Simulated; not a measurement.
# Sc2Pt2, r2SCAN with spin-orbit coupling: a self-consistent calculation at fixed positions

Program: an electronic-structure code (development build), plane waves with its own PAW datasets. The cell is strained, with displaced atoms. It was generated, and needn't be a real material.

## Input

Lengths are in Å, energies in eV and positions fractional. Keys for the starting density, mixing and convergence are left out.

```yaml
crystal:
  lattice:
    - [3.26954, 0.026894, -3.282104]
    - [0.010186, 3.23199, -0.016708]
    - [3.281493, -0.006523, 3.294057]
  atoms:
    - { symbol: Sc, position: [0.000347, 0.454664, 0.452029] }
    - { symbol: Sc, position: [0.49239, 0.544939, 0.029011] }
    - { symbol: Pt, position: [0.996035, 0.873811, 0.923362] }
    - { symbol: Pt, position: [0.531786, 0.103061, 0.488168] }
kpoints:
  mp_grid: { grid: [4, 6, 4], shift: [0.5, 0.5, 0.0] }
magnetization:
  noncollinear: true
  spin_orbit: true
scf:
  occupations: { method: fermi_dirac, width: 0.0432 }
hamiltonian:
  pseudopotentials: { kind: paw_fr }
  xc: r2scan
basis:
  ecutwfc: 500
```

## Result

- Free energy: -29307.9137 eV per cell, -7326.9784 eV per atom (its zero depends on the PAW datasets)
- Energy extrapolated to zero smearing: -29307.9060 eV per cell
- Valence electrons: 58
- k-points at the start of the run: 48
- Spin: spinor wavefunctions, with every site's spin moment under 0.01 μB

Electrons near each atom are the smooth valence density's integral over a sphere (radii in Å: Sc 1.40, Pt 1.40). The spheres may overlap, only waves up to 11 Å⁻¹ are summed, and the values aren't ionic charges.

| Atom | Electrons |
|---|---|
| Sc 1 | 9.85 |
| Sc 2 | 9.81 |
| Pt 3 | 17.15 |
| Pt 4 | 17.18 |

Long-wave Fourier components of the smooth valence density, as its integral over the cell times exp(-iG·r), in electrons:

| h k l | d, Å | Re | Im |
|---|---|---|---|
| 0 0 1 | 4.650 | -1.37 | 1.58 |
| 1 0 0 | 4.632 | 0.30 | 2.81 |
| 1 0 -1 | 3.288 | 8.84 | -8.01 |
| 1 0 1 | 3.276 | 8.80 | 3.18 |
| 0 1 0 | 3.232 | 4.48 | 1.26 |
| 1 1 0 | 2.665 | 0.28 | 11.4 |
| 0 1 -1 | 2.657 | 2.03 | 9.95 |
| 0 1 1 | 2.650 | -5.63 | 20.0 |
| 1 -1 0 | 2.636 | -1.85 | -7.42 |
| 0 0 2 | 2.325 | 21.1 | 8.85 |
| 1 1 -1 | 2.317 | 22.1 | -4.09 |
| 2 0 0 | 2.316 | 25.0 | -2.28 |
| 1 1 1 | 2.308 | 16.3 | 2.81 |
| 1 -1 1 | 2.293 | 24.0 | 2.49 |

This state isn't known to be the ground state.
